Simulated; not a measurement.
# Hg4Y4, PBE: a self-consistent calculation at fixed positions

Program: an electronic-structure code (development build), plane waves with its own PAW datasets. The cell is a crystal's, with a point defect. It was generated, and needn't be a real material.

## Input

Lengths are in Å, energies in eV and positions fractional. Keys for the starting density, mixing and convergence are left out.

```yaml
crystal:
  lattice:
    - [3.620954, 0.000968, -3.617761]
    - [0.001897, 7.253329, -4.0e-05]
    - [3.627453, 0.000928, 3.62426]
  atoms:
    - { symbol: Hg, position: [0.996112, 0.218442, 0.517965] }
    - { symbol: "Y", position: [0.976984, 0.784042, 0.523623] }
    - { symbol: "Y", position: [0.490457, 0.283782, 0.967498] }
    - { symbol: "Y", position: [0.529648, 0.729987, 0.967623] }
    - { symbol: "Y", position: [0.051197, 0.018025, 0.96966] }
    - { symbol: Hg, position: [0.001704, 0.490942, 0.008762] }
    - { symbol: Hg, position: [0.518563, 0.95025, 0.504321] }
    - { symbol: Hg, position: [0.540283, 0.501076, 0.450788] }
kpoints:
  mp_grid: { grid: [4, 3, 4], shift: [0.0, 0.5, 0.0] }
magnetization:
  spin_polarized: false
scf:
  occupations: { method: cold, width: 0.0211 }
  lower_state_search: "off"
hamiltonian:
  pseudopotentials: { kind: paw }
  xc: pbe
basis:
  ecutwfc: 420
```

## Result

- Free energy: -70648.5626 eV per cell, -8831.0703 eV per atom (its zero depends on the PAW datasets)
- Energy extrapolated to zero smearing: -70648.5624 eV per cell
- Valence electrons: 124
- k-points at the start of the run: 26
- Spin: not polarised

Electrons near each atom are the smooth valence density's integral over a sphere (radii in Å: Hg 1.40, Y 1.40). The spheres may overlap, only waves up to 11 Å⁻¹ are summed, and the values aren't ionic charges.

| Atom | Electrons |
|---|---|
| Hg 1 | 18.66 |
| Y 2 | 9.08 |
| Y 3 | 8.97 |
| Y 4 | 9.03 |
| Y 5 | 9.12 |
| Hg 6 | 18.71 |
| Hg 7 | 18.78 |
| Hg 8 | 18.71 |

Long-wave Fourier components of the smooth valence density, as its integral over the cell times exp(-iG·r), in electrons:

| h k l | d, Å | Re | Im |
|---|---|---|---|
| 0 1 0 | 7.253 | -7.34 | -4.92 |
| 0 0 1 | 5.128 | -16.7 | 2.45 |
| 1 0 0 | 5.119 | 0.32 | 6.02 |
| 0 1 1 | 4.188 | -14.8 | 9.22 |
| 0 1 -1 | 4.186 | -16.0 | -5.67 |
| 1 1 0 | 4.183 | -4.67 | -18.8 |
| 1 -1 0 | 4.181 | 1.90 | 10.8 |
| 0 2 0 | 3.627 | 15.5 | 6.61 |
| 1 0 1 | 3.624 | 16.0 | -3.45 |
| 1 0 -1 | 3.621 | 13.8 | -11.9 |
| 1 1 1 | 3.243 | -10.1 | 8.01 |
| 1 -1 1 | 3.241 | -10.6 | -11.7 |
| 1 1 -1 | 3.240 | -10.3 | 12.1 |
| 1 -1 -1 | 3.240 | -7.51 | -9.30 |

This state isn't known to be the ground state.
